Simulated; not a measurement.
# Sb8Rh7Mn8, r2SCAN: a self-consistent calculation at fixed positions

Program: an electronic-structure code (development build), plane waves with its own PAW datasets. The cell is a crystal's, with a point defect. It was generated, and needn't be a real material.

## Input

Lengths are in Å, energies in eV and positions fractional. Keys for the starting density, mixing and convergence are left out.

```yaml
crystal:
  lattice:
    - [-6.062889, -0.013697, 0.026869]
    - [-3.058051, 6.261276, 9.00303]
    - [3.058576, 6.253963, -2.99596]
  atoms:
    - { symbol: Sb, position: [0.025131, 0.001046, 0.031187] }
    - { symbol: Sb, position: [0.525045, 0.495347, 0.511858] }
    - { symbol: Sb, position: [0.71761, 0.737882, 0.262436] }
    - { symbol: Sb, position: [0.608879, 0.119301, 0.356911] }
    - { symbol: Sb, position: [0.253292, 0.22293, 0.778262] }
    - { symbol: Sb, position: [0.868381, 0.389051, 0.100328] }
    - { symbol: Sb, position: [0.136274, 0.621331, 0.875344] }
    - { symbol: Sb, position: [0.36409, 0.875877, 0.631005] }
    - { symbol: Rh, position: [0.707131, 0.173489, 0.051755] }
    - { symbol: Rh, position: [0.192517, 0.692691, 0.586224] }
    - { symbol: Rh, position: [0.460409, 0.944265, 0.326523] }
    - { symbol: Rh, position: [0.340584, 0.29986, 0.453483] }
    - { symbol: Rh, position: [0.587493, 0.566561, 0.169002] }
    - { symbol: Rh, position: [0.837437, 0.824508, 0.952159] }
    - { symbol: Rh, position: [0.061234, 0.07383, 0.717204] }
    - { symbol: Mn, position: [0.362957, 0.38201, 0.092346] }
    - { symbol: Mn, position: [0.251016, 0.751895, 0.248344] }
    - { symbol: Mn, position: [0.884748, 0.877704, 0.611423] }
    - { symbol: Mn, position: [0.482296, 0.009694, 0.95532] }
    - { symbol: Mn, position: [0.115955, 0.109855, 0.38041] }
    - { symbol: Mn, position: [0.791091, 0.218263, 0.793062] }
    - { symbol: Mn, position: [0.989696, 0.477936, 0.488716] }
    - { symbol: Mn, position: [0.579881, 0.655783, 0.884591] }
kpoints:
  mp_grid: { grid: [4, 2, 3], shift: [0.5, 0.0, 0.5] }
magnetization:
  spin_polarized: false
scf:
  occupations: { method: fermi_dirac, width: 0.0159 }
  lower_state_search: "off"
hamiltonian:
  pseudopotentials: { kind: paw }
  xc: r2scan
basis:
  ecutwfc: 500
```

## Result

- Free energy: -128114.6984 eV per cell, -5570.2043 eV per atom (its zero depends on the PAW datasets)
- Energy extrapolated to zero smearing: -128114.6777 eV per cell
- Valence electrons: 359
- k-points at the start of the run: 12
- Spin: not polarised

Electrons near each atom are the smooth valence density's integral over a sphere (radii in Å: Sb 1.40, Rh 1.40, Mn 1.40). The spheres may overlap, only waves up to 11 Å⁻¹ are summed, and the values aren't ionic charges.

| Atom | Electrons |
|---|---|
| Sb 1 | 13.47 |
| Sb 2 | 13.02 |
| Sb 3 | 13.33 |
| Sb 4 | 13.30 |
| Sb 5 | 13.47 |
| Sb 6 | 13.11 |
| Sb 7 | 13.21 |
| Sb 8 | 13.24 |
| Rh 9 | 16.70 |
| Rh 10 | 16.53 |
| Rh 11 | 16.66 |
| Rh 12 | 16.25 |
| Rh 13 | 16.79 |
| Rh 14 | 16.39 |
| Rh 15 | 16.89 |
| Mn 16 | 14.06 |
| Mn 17 | 14.28 |
| Mn 18 | 14.36 |
| Mn 19 | 14.64 |
| Mn 20 | 14.28 |
| Mn 21 | 14.69 |
| Mn 22 | 14.13 |
| Mn 23 | 14.54 |

Long-wave Fourier components of the smooth valence density, as its integral over the cell times exp(-iG·r), in electrons:

| h k l | d, Å | Re | Im |
|---|---|---|---|
| 0 1 0 | 10.813 | 25.8 | 5.90 |
| 0 0 1 | 6.830 | 7.10 | -6.37 |
| 0 1 1 | 6.252 | 2.91 | 13.4 |
| 1 0 -1 | 5.465 | -18.1 | 5.72 |
| 1 1 0 | 5.446 | 14.1 | -1.04 |
| 0 2 0 | 5.406 | -5.92 | -21.6 |
| 0 1 -1 | 5.392 | 3.67 | -18.1 |
| 1 1 -1 | 5.307 | 20.4 | -9.63 |
| 1 0 0 | 5.262 | -13.0 | -7.59 |
| 0 2 1 | 4.621 | 7.46 | -27.7 |
| 1 2 0 | 4.544 | -1.42 | -0.46 |
| 1 -1 -1 | 4.537 | 12.6 | 0.88 |
| 1 2 -1 | 4.279 | -13.2 | 9.66 |
| 1 -1 0 | 4.241 | 12.6 | 2.83 |

This state isn't known to be the ground state.
